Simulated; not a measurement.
# RbO9AuSe2, PBE: a self-consistent calculation at fixed positions

Program: an electronic-structure code (development build), plane waves with its own PAW datasets. The cell is a crystal's, with a point defect. It was generated, and needn't be a real material.

## Input

Lengths are in Å, energies in eV and positions fractional. Keys for the starting density, mixing and convergence are left out.

```yaml
crystal:
  lattice:
    - [0.000578, 5.107063, 0.014861]
    - [5.346609, -2.552935, 0.049744]
    - [3.19435, -0.018456, -6.491838]
  atoms:
    - { symbol: Rb, position: [0.501781, 0.006193, 0.492841] }
    - { symbol: O, position: [0.671521, 0.338007, 0.072013] }
    - { symbol: O, position: [0.315866, 0.641658, 0.92872] }
    - { symbol: Au, position: [0.999169, 0.989462, 0.998001] }
    - { symbol: O, position: [0.375696, 0.247145, 0.789253] }
    - { symbol: O, position: [0.138687, 0.758315, 0.208933] }
    - { symbol: O, position: [0.630276, 0.76706, 0.201765] }
    - { symbol: O, position: [0.85207, 0.235922, 0.783744] }
    - { symbol: Se, position: [0.697574, 0.401589, 0.842482] }
    - { symbol: Se, position: [0.303681, 0.591933, 0.184619] }
    - { symbol: O, position: [0.83542, 0.687679, 0.687273] }
    - { symbol: O, position: [0.143216, 0.26862, 0.331396] }
    - { symbol: O, position: [0.832031, 0.728446, 0.38403] }
kpoints:
  mp_grid: { grid: [4, 4, 3], shift: [0.5, 0.5, 0.5] }
magnetization:
  spin_polarized: true
scf:
  occupations: { method: fermi_dirac }
hamiltonian:
  pseudopotentials: { kind: paw }
  xc: pbe
total_charge: 2
basis:
  ecutwfc: 420
```

## Result

- Free energy: -32452.0225 eV per cell, -2496.3094 eV per atom (its zero depends on the PAW datasets)
- Energy extrapolated to zero smearing: -32451.9234 eV per cell
- Valence electrons: 112
- k-points at the start of the run: 24
- Spin: collinear
- Total spin moment of the cell: about -0.3 μB

Electrons near each atom are the smooth valence density's integral over a sphere (radii in Å: Rb 1.40, O 0.95, Au 1.40, Se 1.40). The spheres may overlap, only waves up to 11 Å⁻¹ are summed, and the values aren't ionic charges. The spin moments are the program's own, from other spheres that don't overlap.

| Atom | Electrons | Spin moment, μB |
|---|---|---|
| Rb 1 | 7.42 | 0.00 |
| O 2 | 5.84 | 0.04 |
| O 3 | 5.48 | 0.28 |
| Au 4 | 17.99 | 0.01 |
| O 5 | 5.77 | 0.07 |
| O 6 | 5.85 | -0.06 |
| O 7 | 5.90 | 0.00 |
| O 8 | 5.70 | 0.07 |
| Se 9 | 19.57 | 0.00 |
| Se 10 | 18.48 | -0.01 |
| O 11 | 5.99 | -0.02 |
| O 12 | 5.71 | 0.04 |
| O 13 | 5.15 | -0.64 |

Long-wave Fourier components of the smooth valence density, as its integral over the cell times exp(-iG·r), in electrons:

| h k l | d, Å | Re | Im |
|---|---|---|---|
| 0 0 1 | 6.526 | 29.5 | -4.40 |
| 0 1 1 | 5.062 | 18.7 | -3.37 |
| 0 1 0 | 4.823 | -8.06 | 4.32 |
| 1 0 0 | 4.519 | 3.46 | 5.13 |
| 1 -1 0 | 4.508 | 7.08 | -4.33 |
| 1 -1 -1 | 4.130 | -15.8 | 2.14 |
| 1 0 1 | 4.114 | -14.6 | -2.56 |
| 0 1 2 | 3.491 | 41.3 | -1.80 |
| 1 0 -1 | 3.413 | 26.0 | 0.26 |
| 1 -1 1 | 3.395 | 25.7 | -2.46 |
| 0 1 -1 | 3.263 | -24.1 | -2.31 |
| 0 0 2 | 3.263 | -10.4 | 6.81 |
| 1 -1 -2 | 2.949 | -3.50 | -6.37 |
| 1 0 2 | 2.934 | -1.85 | 4.52 |

This state isn't known to be the ground state.
